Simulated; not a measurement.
# Dy4Pb2Pd4, PBE: a self-consistent calculation at fixed positions

Program: an electronic-structure code (development build), plane waves with its own PAW datasets. The cell is disordered. It was generated, and needn't be a real material.

## Input

Lengths are in Å, energies in eV and positions fractional. Keys for the starting density, mixing and convergence are left out.

```yaml
crystal:
  lattice:
    - [6.635067, -0.668572, 0.352015]
    - [-0.270447, 6.704821, 0.066736]
    - [-0.685025, 0.820535, 5.613584]
  atoms:
    - { symbol: Dy, position: [0.722295, 0.029505, 0.292782] }
    - { symbol: Dy, position: [0.75922, 0.254623, 0.755347] }
    - { symbol: Dy, position: [0.534033, 0.68301, 0.79221] }
    - { symbol: Dy, position: [0.316238, 0.066025, 0.932127] }
    - { symbol: Pb, position: [0.021825, 0.417308, 0.153199] }
    - { symbol: Pb, position: [0.196821, 0.867932, 0.489651] }
    - { symbol: Pd, position: [0.478218, 0.377955, 0.24076] }
    - { symbol: Pd, position: [0.937807, 0.801564, 0.000259] }
    - { symbol: Pd, position: [0.172583, 0.427215, 0.628343] }
    - { symbol: Pd, position: [0.844767, 0.625467, 0.42794] }
kpoints:
  mp_grid: { grid: [3, 3, 3], shift: [0.5, 0.5, 0.5] }
magnetization:
  spin_polarized: false
scf:
  occupations: { method: fermi_dirac }
  lower_state_search: "off"
hamiltonian:
  pseudopotentials: { kind: paw }
  xc: pbe
basis:
  ecutwfc: 420
```

## Result

- Free energy: -94114.0121 eV per cell, -9411.4012 eV per atom (its zero depends on the PAW datasets)
- Energy extrapolated to zero smearing: -94112.4694 eV per cell
- Valence electrons: 180
- k-points at the start of the run: 14
- Spin: not polarised

Electrons near each atom are the smooth valence density's integral over a sphere (radii in Å: Dy 1.40, Pb 1.40, Pd 1.40). The spheres may overlap, only waves up to 11 Å⁻¹ are summed, and the values aren't ionic charges.

| Atom | Electrons |
|---|---|
| Dy 1 | 17.97 |
| Dy 2 | 17.98 |
| Dy 3 | 17.91 |
| Dy 4 | 17.96 |
| Pb 5 | 12.14 |
| Pb 6 | 12.12 |
| Pd 7 | 17.11 |
| Pd 8 | 17.27 |
| Pd 9 | 17.23 |
| Pd 10 | 17.38 |

Long-wave Fourier components of the smooth valence density, as its integral over the cell times exp(-iG·r), in electrons:

| h k l | d, Å | Re | Im |
|---|---|---|---|
| 1 0 0 | 6.600 | 5.04 | 12.8 |
| 0 1 0 | 6.571 | -9.17 | -0.57 |
| 0 0 1 | 5.632 | 2.79 | 2.69 |
| 1 -1 0 | 4.989 | -1.36 | -10.6 |
| 0 1 1 | 4.630 | 15.0 | -7.16 |
| 1 0 -1 | 4.420 | -18.9 | 3.21 |
| 1 1 0 | 4.383 | -10.7 | 12.5 |
| 1 0 1 | 4.161 | 6.71 | -9.60 |
| 1 -1 -1 | 4.069 | 23.7 | -3.16 |
| 0 1 -1 | 3.993 | 20.0 | -0.32 |
| 1 1 1 | 3.562 | 30.5 | 4.52 |
| 1 -1 1 | 3.471 | -1.40 | -17.6 |
| 1 1 -1 | 3.365 | -34.0 | -11.6 |
| 2 0 0 | 3.300 | -12.2 | 7.55 |

This state isn't known to be the ground state.
